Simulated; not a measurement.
# Sn2As2Na2, PBE: a self-consistent calculation at fixed positions

Program: an electronic-structure code (development build), plane waves with its own PAW datasets. The cell is a slab in vacuum. It was generated, and needn't be a real material.

## Input

Lengths are in Å, energies in eV and positions fractional. Keys for the starting density, mixing and convergence are left out.

```yaml
crystal:
  lattice:
    - [12.578021, 0.0, 0.0]
    - [0.54594, -3.999669, 0.0]
    - [0.0, 0.0, 11.633038]
  atoms:
    - { symbol: Sn, position: [0.424357, 0.452297, 0.239733] }
    - { symbol: Sn, position: [0.884879, 0.141628, 0.127487] }
    - { symbol: As, position: [0.482824, 0.404394, 0.012763] }
    - { symbol: As, position: [0.029776, 0.087345, 0.25813] }
    - { symbol: Na, position: [0.648638, 0.795292, 0.053143] }
    - { symbol: Na, position: [0.160365, 0.511359, 0.095704] }
kpoints:
  mp_grid: { grid: [2, 5, 1], shift: [0.5, 0.0, 0.0] }
magnetization:
  spin_polarized: false
scf:
  occupations: { method: fermi_dirac }
  lower_state_search: "off"
hamiltonian:
  pseudopotentials: { kind: paw }
  xc: pbe
basis:
  ecutwfc: 420
```

## Result

- Free energy: -24730.8720 eV per cell, -4121.8120 eV per atom (its zero depends on the PAW datasets)
- Energy extrapolated to zero smearing: -24730.7977 eV per cell
- Valence electrons: 76
- k-points at the start of the run: 5
- Spin: not polarised

Electrons near each atom are the smooth valence density's integral over a sphere (radii in Å: Sn 1.40, As 1.40, Na 1.40). The spheres may overlap, only waves up to 11 Å⁻¹ are summed, and the values aren't ionic charges.

| Atom | Electrons |
|---|---|
| Sn 1 | 12.02 |
| Sn 2 | 12.23 |
| As 3 | 13.75 |
| As 4 | 13.91 |
| Na 5 | 8.21 |
| Na 6 | 8.13 |

Long-wave Fourier components of the smooth valence density, as the integral over the cell of the density times exp(-iG·r), in electrons:

| h k l | d, Å | Re | Im |
|---|---|---|---|
| 1 0 0 | 12.463 | -2.66 | -1.91 |
| 0 0 1 | 11.633 | 39.2 | -46.5 |
| 1 0 1 | 8.504 | -14.4 | -4.55 |
| 1 0 -1 | 8.504 | -5.66 | 14.1 |
| 2 0 0 | 6.231 | 28.7 | 4.85 |
| 0 0 2 | 5.816 | -2.94 | -26.6 |
| 2 0 1 | 5.493 | 15.3 | -19.6 |
| 2 0 -1 | 5.493 | 2.32 | 17.1 |
| 1 0 2 | 5.271 | -13.3 | 3.73 |
| 1 0 -2 | 5.271 | -22.7 | 13.5 |
| 2 0 2 | 4.252 | -7.02 | -8.18 |
| 2 0 -2 | 4.252 | -9.80 | -10.9 |
| 3 0 0 | 4.154 | -8.80 | -10.3 |
| 0 1 0 | 4.000 | -8.06 | -16.0 |

This state isn't known to be the ground state.
